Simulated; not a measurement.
# I2Sr4N2, r2SCAN: a self-consistent calculation at fixed positions

Program: an electronic-structure code (development build), plane waves with its own PAW datasets. The cell is strained, with displaced atoms. It was generated, and needn't be a real material.

## Input

Lengths are in Å, energies in eV and positions fractional. Keys for the starting density, mixing and convergence are left out.

```yaml
crystal:
  lattice:
    - [5.711519, 3.276824, -0.02461]
    - [-2.019248, 3.476717, 0.048145]
    - [-0.0121, -2.218116, 7.870268]
  atoms:
    - { symbol: I, position: [0.999544, 0.002263, 0.009143] }
    - { symbol: I, position: [0.507261, 0.502756, 0.998061] }
    - { symbol: Sr, position: [0.116072, 0.32636, 0.672691] }
    - { symbol: Sr, position: [0.611789, 0.843745, 0.668237] }
    - { symbol: Sr, position: [0.395943, 0.161862, 0.325714] }
    - { symbol: Sr, position: [0.887678, 0.660039, 0.325086] }
    - { symbol: "N", position: [0.262044, 0.751813, 0.495292] }
    - { symbol: "N", position: [0.755549, 0.260929, 0.503268] }
kpoints:
  mp_grid: { grid: [3, 5, 3], shift: [0.0, 0.0, 0.0] }
magnetization:
  spin_polarized: false
scf:
  occupations: { method: fermi_dirac }
  lower_state_search: "off"
hamiltonian:
  pseudopotentials: { kind: paw }
  xc: r2scan
basis:
  ecutwfc: 500
```

## Result

- Free energy: -30056.3179 eV per cell, -3757.0397 eV per atom (its zero depends on the PAW datasets)
- Energy extrapolated to zero smearing: -30056.3179 eV per cell
- Valence electrons: 84
- k-points at the start of the run: 23
- Spin: not polarised

Electrons near each atom are the smooth valence density's integral over a sphere (radii in Å: I 1.40, Sr 1.40, N 1.02). The spheres may overlap, only waves up to 11 Å⁻¹ are summed, and the values aren't ionic charges.

| Atom | Electrons |
|---|---|
| I 1 | 15.21 |
| I 2 | 15.22 |
| Sr 3 | 8.10 |
| Sr 4 | 8.13 |
| Sr 5 | 8.12 |
| Sr 6 | 8.10 |
| N 7 | 4.70 |
| N 8 | 4.71 |

Long-wave Fourier components of the smooth valence density, as its integral over the cell times exp(-iG·r), in electrons:

| h k l | d, Å | Re | Im |
|---|---|---|---|
| 0 0 1 | 7.888 | 5.07 | -0.97 |
| 1 0 0 | 6.515 | -0.60 | 0.90 |
| 1 0 -1 | 5.423 | 0.32 | 1.34 |
| 1 0 1 | 4.701 | 0.67 | -0.32 |
| 0 0 2 | 3.944 | 19.9 | -1.41 |
| 0 1 0 | 3.917 | 0.26 | -0.33 |
| 0 1 -1 | 3.873 | -0.64 | 0.45 |
| 1 0 -2 | 3.614 | -0.54 | 2.27 |
| 1 -1 0 | 3.415 | 17.7 | -0.13 |
| 1 1 -1 | 3.380 | 17.7 | 0.41 |
| 1 1 0 | 3.303 | 10.1 | -1.45 |
| 1 -1 1 | 3.281 | 10.1 | -0.35 |
| 2 0 0 | 3.258 | 17.5 | -0.20 |
| 0 1 1 | 3.231 | 0.38 | -0.25 |

This state isn't known to be the ground state.
